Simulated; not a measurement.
# Sn2Lu2Pd4, r2SCAN0: a self-consistent calculation at fixed positions

Program: an electronic-structure code (development build), plane waves with its own PAW datasets. The cell is strained, with displaced atoms. It was generated, and needn't be a real material.

## Input

Lengths are in Å, energies in eV and positions fractional. Keys for the starting density, mixing and convergence are left out.

```yaml
crystal:
  lattice:
    - [-6.172198, 3.503733, 3.1559]
    - [3.188052, -0.063053, 3.422859]
    - [3.057523, 3.379105, 0.067476]
  atoms:
    - { symbol: Sn, position: [0.254976, 0.751048, 0.752914] }
    - { symbol: Sn, position: [0.752743, 0.237052, 0.240131] }
    - { symbol: Lu, position: [0.999114, 0.009121, 0.98248] }
    - { symbol: Lu, position: [0.498347, 0.496091, 0.511708] }
    - { symbol: Pd, position: [0.141958, 0.373664, 0.368223] }
    - { symbol: Pd, position: [0.606889, 0.845209, 0.851331] }
    - { symbol: Pd, position: [0.36406, 0.135257, 0.11899] }
    - { symbol: Pd, position: [0.882619, 0.634268, 0.605802] }
kpoints:
  mp_grid: { grid: [1, 3, 3], shift: [0, 0, 0] }
magnetization:
  spin_polarized: false
scf:
  occupations: { method: fermi_dirac }
hamiltonian:
  pseudopotentials: { kind: paw }
  xc: r2scan0
basis:
  ecutwfc: 500
```

## Result

The hybrid ran on the mesh above. Its free energy and density were then corrected to a 3×5×5 mesh, by adding the change that an r2SCAN run showed between the two meshes.

- Free energy: -69501.3156 eV per cell, -8687.6645 eV per atom (its zero depends on the PAW datasets)
- Valence electrons: 150
- k-points at the start of the run: 5
- Spin: not polarised

Electrons near each atom are the smooth valence density's integral over a sphere (radii in Å: Sn 1.40, Lu 1.40, Pd 1.40). The spheres may overlap, only waves up to 11 Å⁻¹ are summed, and the values aren't ionic charges.

| Atom | Electrons |
|---|---|
| Sn 1 | 12.46 |
| Sn 2 | 12.36 |
| Lu 3 | 22.96 |
| Lu 4 | 23.02 |
| Pd 5 | 17.53 |
| Pd 6 | 17.54 |
| Pd 7 | 17.53 |
| Pd 8 | 17.50 |

Long-wave Fourier components of the smooth valence density, as its integral over the cell times exp(-iG·r), in electrons:

| h k l | d, Å | Re | Im |
|---|---|---|---|
| 1 0 0 | 7.489 | -1.38 | -4.08 |
| 0 1 0 | 4.086 | -1.17 | -0.05 |
| 0 0 1 | 4.035 | -1.19 | 3.72 |
| 1 -1 0 | 3.905 | 23.9 | 2.17 |
| 1 -1 -1 | 3.816 | 1.00 | -0.69 |
| 0 1 1 | 3.807 | 14.5 | -1.85 |
| 2 0 0 | 3.745 | 18.8 | 2.02 |
| 1 0 -1 | 3.695 | 19.6 | 0.54 |
| 1 0 1 | 3.425 | 3.90 | -3.94 |
| 1 1 0 | 3.336 | 4.17 | -1.31 |
| 2 -1 -1 | 3.100 | 4.19 | 3.08 |
| 1 1 1 | 3.087 | 6.30 | -1.87 |
| 2 -1 0 | 3.058 | -0.40 | -3.31 |
| 2 0 -1 | 2.878 | -0.68 | -8.51 |

This state isn't known to be the ground state.
